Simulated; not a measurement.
# Cl4Rb2Mn, r2SCAN: a self-consistent calculation at fixed positions

Program: an electronic-structure code (development build), plane waves with its own PAW datasets. The cell is a slab in vacuum. It was generated, and needn't be a real material.

## Input

Lengths are in Å, energies in eV and positions fractional. Keys for the starting density, mixing and convergence are left out.

```yaml
crystal:
  lattice:
    - [5.075899, 0.0, 0.0]
    - [2.394434, -8.421052, 0.0]
    - [0.0, 0.0, 21.10705939]
  atoms:
    - { symbol: Cl, position: [0.124818, 0.73117, 0.44653414] }
    - { symbol: Cl, position: [0.775427, 0.464092, 0.59729113] }
    - { symbol: Rb, position: [0.34333, 0.377831, 0.49207461] }
    - { symbol: Rb, position: [0.607769, 0.822028, 0.55149481] }
    - { symbol: Cl, position: [0.47465, 0.024734, 0.40270887] }
    - { symbol: Cl, position: [0.983703, 0.093865, 0.5199835] }
    - { symbol: Mn, position: [0.025669, 0.01551, 0.40760807] }
kpoints:
  mp_grid: { grid: [4, 2, 1], shift: [0.0, 0.0, 0.0] }
magnetization:
  spin_polarized: false
scf:
  occupations: { method: methfessel_paxton, width: 0.2873 }
  lower_state_search: "off"
hamiltonian:
  pseudopotentials: { kind: paw }
  xc: r2scan
efield:
  axis: 3
  dipole_correction: true
basis:
  ecutwfc: 500
```

## Result

- Free energy: -14801.0019 eV per cell, -2114.4288 eV per atom (its zero depends on the PAW datasets)
- Energy extrapolated to zero smearing: -14800.9987 eV per cell
- Valence electrons: 61
- k-points at the start of the run: 6
- Spin: not polarised

Electrons near each atom are the smooth valence density's integral over a sphere (radii in Å: Cl 1.28, Rb 1.40, Mn 1.40). The spheres may overlap, only waves up to 11 Å⁻¹ are summed, and the values aren't ionic charges.

| Atom | Electrons |
|---|---|
| Cl 1 | 6.19 |
| Cl 2 | 6.17 |
| Rb 3 | 7.45 |
| Rb 4 | 7.45 |
| Cl 5 | 6.22 |
| Cl 6 | 6.17 |
| Mn 7 | 13.94 |

Long-wave Fourier components of the smooth valence density, as the integral over the cell of the density times exp(-iG·r), in electrons:

| h k l | d, Å | Re | Im |
|---|---|---|---|
| 0 0 1 | 21.107 | -54.3 | -7.07 |
| 0 0 2 | 10.553 | 36.8 | 11.4 |
| 0 1 0 | 8.421 | 16.1 | 0.65 |
| 0 1 1 | 7.822 | -13.9 | -13.3 |
| 0 1 -1 | 7.822 | -13.5 | 12.1 |
| 0 0 3 | 7.036 | -15.3 | -11.3 |
| 0 1 2 | 6.582 | 7.50 | 20.2 |
| 0 1 -2 | 6.582 | 6.83 | -19.4 |
| 0 1 3 | 5.399 | 0.66 | -18.0 |
| 0 1 -3 | 5.399 | 1.35 | 18.7 |
| 0 0 4 | 5.277 | -2.83 | 7.17 |
| 1 0 0 | 4.882 | 8.73 | -2.04 |
| 1 1 0 | 4.837 | 8.34 | -3.55 |
| 1 0 1 | 4.757 | -15.2 | -2.55 |

This state isn't known to be the ground state. Spin polarisation was switched off, and a magnetic state may lie much lower.
